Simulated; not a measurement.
# CdN2Ti2, a composed functional: a self-consistent calculation at fixed positions

Program: an electronic-structure code (development build), plane waves with its own PAW datasets. The cell is a known structure type with other elements put in, at an estimated volume. It was generated, and needn't be a real material.

## Input

Lengths are in Å, energies in eV and positions fractional. Keys for the starting density, mixing and convergence are left out.

```yaml
crystal:
  lattice:
    - [3.717697, 3.768047, 0.0]
    - [3.717697, -3.768047, 0.0]
    - [0.0, 0.0, -3.599762]
  atoms:
    - { symbol: Cd, position: [0.0, 0.0, 0.0] }
    - { symbol: "N", position: [0.25, 0.75, 0.0] }
    - { symbol: "N", position: [0.75, 0.25, 0.0] }
    - { symbol: Ti, position: [0.226, 0.226, 0.5] }
    - { symbol: Ti, position: [0.774, 0.774, 0.5] }
kpoints:
  mp_grid: { grid: [4, 4, 5], shift: [0.0, 0.0, 0.5] }
magnetization:
  spin_polarized: false
scf:
  occupations: { method: fermi_dirac }
  lower_state_search: "off"
hamiltonian:
  pseudopotentials: { kind: paw }
  xc: { exchange: r2scan, correlation: pbe }
basis:
  ecutwfc: 500
```

## Result

- Free energy: -14033.2324 eV per cell, -2806.6465 eV per atom (its zero depends on the PAW datasets)
- Energy extrapolated to zero smearing: -14033.1520 eV per cell
- Valence electrons: 54
- k-points at the start of the run: 21
- Spin: not polarised

Electrons near each atom are the smooth valence density's integral over a sphere (radii in Å: Cd 1.40, N 1.02, Ti 1.40). The spheres may overlap, only waves up to 11 Å⁻¹ are summed, and the values aren't ionic charges.

| Atom | Electrons |
|---|---|
| Cd 1 | 19.99 |
| N 2 | 4.57 |
| N 3 | 4.57 |
| Ti 4 | 10.50 |
| Ti 5 | 10.50 |

Long-wave Fourier components of the smooth valence density, as its integral over the cell times exp(-iG·r), in electrons:

| h k l | d, Å | Re | Im |
|---|---|---|---|
| 0 1 0 | 5.293 | 20.3 | 0.00 |
| 1 0 0 | 5.293 | 20.3 | 0.00 |
| 1 -1 0 | 3.768 | 23.9 | 0.00 |
| 1 1 0 | 3.718 | 7.36 | 0.00 |
| 0 0 1 | 3.600 | 6.53 | 0.00 |
| 0 1 1 | 2.977 | 11.0 | 0.00 |
| 0 1 -1 | 2.977 | 11.0 | 0.00 |
| 1 0 1 | 2.977 | 11.0 | 0.00 |
| 1 0 -1 | 2.977 | 11.0 | 0.00 |
| 0 2 0 | 2.646 | -6.24 | 0.00 |
| 2 0 0 | 2.646 | -6.24 | 0.00 |
| 1 -1 1 | 2.603 | -6.65 | 0.00 |
| 1 -1 -1 | 2.603 | -6.65 | 0.00 |
| 1 1 1 | 2.586 | 29.7 | 0.00 |

This state isn't known to be the ground state.
